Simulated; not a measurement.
# Ru2In4, a composed functional: a self-consistent calculation at fixed positions

Program: an electronic-structure code (development build), plane waves with its own PAW datasets. The cell is a known structure type with other elements put in, then strained and with its atoms displaced. It was generated, and needn't be a real material.

## Input

Lengths are in Å, energies in eV and positions fractional. Keys for the starting density, mixing and convergence are left out.

```yaml
crystal:
  lattice:
    - [5.789452, -0.013467, 0.005193]
    - [-0.015159, 6.513676, -0.012304]
    - [0.002807, -0.005908, 3.132146]
  atoms:
    - { symbol: Ru, position: [0.976378, 0.951082, 0.992082] }
    - { symbol: Ru, position: [0.533902, 0.508518, 0.489922] }
    - { symbol: In, position: [0.188811, 0.38875, 0.104102] }
    - { symbol: In, position: [0.803559, 0.625033, 0.064864] }
    - { symbol: In, position: [0.649467, 0.089988, 0.456352] }
    - { symbol: In, position: [0.315173, 0.885011, 0.489762] }
kpoints:
  mp_grid: { grid: [3, 3, 6], shift: [0.5, 0.0, 0.5] }
magnetization:
  spin_polarized: false
scf:
  occupations: { method: fermi_dirac, width: 0.0425 }
  lower_state_search: "off"
hamiltonian:
  pseudopotentials: { kind: paw }
  xc: { exchange: r2scan, correlation: pbesol }
basis:
  ecutwfc: 500
```

## Result

- Free energy: -34273.9547 eV per cell, -5712.3258 eV per atom (its zero depends on the PAW datasets)
- Energy extrapolated to zero smearing: -34273.9469 eV per cell
- Valence electrons: 84
- k-points at the start of the run: 27
- Spin: not polarised

Electrons near each atom are the smooth valence density's integral over a sphere (radii in Å: Ru 1.40, In 1.40). The spheres may overlap, only waves up to 11 Å⁻¹ are summed, and the values aren't ionic charges.

| Atom | Electrons |
|---|---|
| Ru 1 | 15.48 |
| Ru 2 | 15.65 |
| In 3 | 11.57 |
| In 4 | 12.23 |
| In 5 | 11.78 |
| In 6 | 11.85 |

Long-wave Fourier components of the smooth valence density, as its integral over the cell times exp(-iG·r), in electrons:

| h k l | d, Å | Re | Im |
|---|---|---|---|
| 0 1 0 | 6.514 | 0.73 | 7.27 |
| 1 0 0 | 5.789 | -2.96 | 4.00 |
| 1 -1 0 | 4.337 | 14.2 | -4.11 |
| 1 1 0 | 4.317 | 8.40 | 2.99 |
| 0 2 0 | 3.257 | 24.8 | 5.53 |
| 0 0 1 | 3.132 | -1.95 | -10.7 |
| 2 0 0 | 2.895 | -0.54 | -3.26 |
| 1 -2 0 | 2.844 | -27.8 | -4.02 |
| 1 2 0 | 2.833 | 21.2 | 11.1 |
| 0 1 -1 | 2.827 | -0.62 | -2.11 |
| 0 1 1 | 2.819 | -3.84 | 6.68 |
| 1 0 1 | 2.757 | 28.4 | 1.17 |
| 1 0 -1 | 2.753 | 28.7 | 1.54 |
| 2 -1 0 | 2.650 | 15.5 | 4.44 |

This state isn't known to be the ground state.
